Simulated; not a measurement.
# Re, r2SCAN: a self-consistent calculation at fixed positions

Program: an electronic-structure code (development build), plane waves with its own PAW datasets. The system is an isolated atom, molecule or cluster in a periodic box.

## Input

Lengths are in Å, energies in eV and positions fractional. Keys for the starting density, mixing and convergence are left out.

```yaml
crystal:
  lattice:
    - [8.8614, 0.0, 0.0]
    - [0.0, 8.797943, 0.0]
    - [0.0, 0.0, 8.188722]
  atoms:
    - { symbol: Re, position: [0.5, 0.5, 0.5], spin: 5.0 }
kpoints:
  mp_grid: { grid: [1, 1, 1], shift: [0.0, 0.0, 0.0] }
magnetization:
  spin_polarized: true
scf:
  occupations: { method: fermi_dirac }
hamiltonian:
  pseudopotentials: { kind: paw }
  xc: r2scan
basis:
  ecutwfc: 500
```

## Result

- Free energy: -10873.3008 eV per cell, -10873.3008 eV per atom (its zero depends on the PAW datasets)
- Energy extrapolated to zero smearing: -10873.3008 eV per cell
- Valence electrons: 15
- k-points at the start of the run: 1
- Spin: collinear
- Total spin moment of the cell: about 5.0 μB

Electrons near each atom are the smooth valence density's integral over a sphere (radii in Å: Re 1.40). The spheres may overlap, only waves up to 11 Å⁻¹ are summed, and the values aren't ionic charges. The spin moments are the program's own, from other spheres that don't overlap.

| Atom | Electrons | Spin moment, μB |
|---|---|---|
| Re 1 | 12.92 | 5.01 |

Long-wave Fourier components of the smooth valence density, as its integral over the cell times exp(-iG·r), in electrons:

| h k l | d, Å | Re | Im |
|---|---|---|---|
| 1 0 0 | 8.861 | -13.8 | 0.00 |
| 0 1 0 | 8.798 | -13.8 | 0.00 |
| 0 0 1 | 8.189 | -13.6 | 0.00 |
| 1 1 0 | 6.243 | 12.7 | 0.00 |
| 1 -1 0 | 6.243 | 12.7 | 0.00 |
| 1 0 1 | 6.014 | 12.6 | 0.00 |
| 1 0 -1 | 6.014 | 12.6 | 0.00 |
| 0 1 1 | 5.994 | 12.5 | 0.00 |
| 0 1 -1 | 5.994 | 12.5 | 0.00 |
| 1 1 1 | 4.965 | -11.6 | 0.00 |
| 1 1 -1 | 4.965 | -11.6 | 0.00 |
| 1 -1 1 | 4.965 | -11.6 | 0.00 |
| 1 -1 -1 | 4.965 | -11.6 | 0.00 |
| 2 0 0 | 4.431 | 11.0 | 0.00 |

This state isn't known to be the ground state.
